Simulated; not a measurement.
# W2Mg2, PBE: a self-consistent calculation at fixed positions

Program: an electronic-structure code (development build), plane waves with its own PAW datasets. The cell is strained, with displaced atoms. It was generated, and needn't be a real material.

## Input

Lengths are in Å, energies in eV and positions fractional. Keys for the starting density, mixing and convergence are left out.

```yaml
crystal:
  lattice:
    - [4.80462, -0.00322, -0.002622]
    - [-0.003895, 5.799077, 0.002766]
    - [0.026338, 0.002385, 5.050508]
  atoms:
    - { symbol: W, position: [0.067268, 0.206202, 0.239103] }
    - { symbol: W, position: [0.032295, 0.85404, 0.765171] }
    - { symbol: Mg, position: [0.450259, 0.653517, 0.260407] }
    - { symbol: Mg, position: [0.548365, 0.358254, 0.735494] }
kpoints:
  mp_grid: { grid: [4, 3, 4], shift: [0.0, 0.0, 0.0] }
magnetization:
  spin_polarized: false
scf:
  occupations: { method: fermi_dirac }
  lower_state_search: "off"
hamiltonian:
  pseudopotentials: { kind: paw }
  xc: pbe
basis:
  ecutwfc: 420
```

## Result

- Free energy: -24606.1090 eV per cell, -6151.5272 eV per atom (its zero depends on the PAW datasets)
- Energy extrapolated to zero smearing: -24606.0069 eV per cell
- Valence electrons: 48
- k-points at the start of the run: 26
- Spin: not polarised

Electrons near each atom are the smooth valence density's integral over a sphere (radii in Å: W 1.40, Mg 1.40). The spheres may overlap, only waves up to 11 Å⁻¹ are summed, and the values aren't ionic charges.

| Atom | Electrons |
|---|---|
| W 1 | 11.74 |
| W 2 | 11.72 |
| Mg 3 | 8.67 |
| Mg 4 | 8.63 |

Long-wave Fourier components of the smooth valence density, as its integral over the cell times exp(-iG·r), in electrons:

| h k l | d, Å | Re | Im |
|---|---|---|---|
| 0 1 0 | 5.799 | -0.31 | -1.59 |
| 0 0 1 | 5.051 | 0.47 | -0.06 |
| 1 0 0 | 4.805 | 4.05 | -6.62 |
| 0 1 1 | 3.810 | -2.00 | 2.80 |
| 0 1 -1 | 3.807 | 4.87 | -2.36 |
| 1 -1 0 | 3.702 | 14.6 | -0.95 |
| 1 1 0 | 3.697 | 17.9 | -3.37 |
| 1 0 1 | 3.489 | -3.84 | 0.08 |
| 1 0 -1 | 3.473 | 8.71 | -1.00 |
| 1 -1 1 | 2.990 | 25.2 | -1.03 |
| 1 1 1 | 2.989 | -20.1 | 6.51 |
| 1 -1 -1 | 2.982 | -24.6 | 0.86 |
| 1 1 -1 | 2.977 | 19.1 | -6.73 |
| 0 2 0 | 2.900 | -11.3 | 3.29 |

This state isn't known to be the ground state.
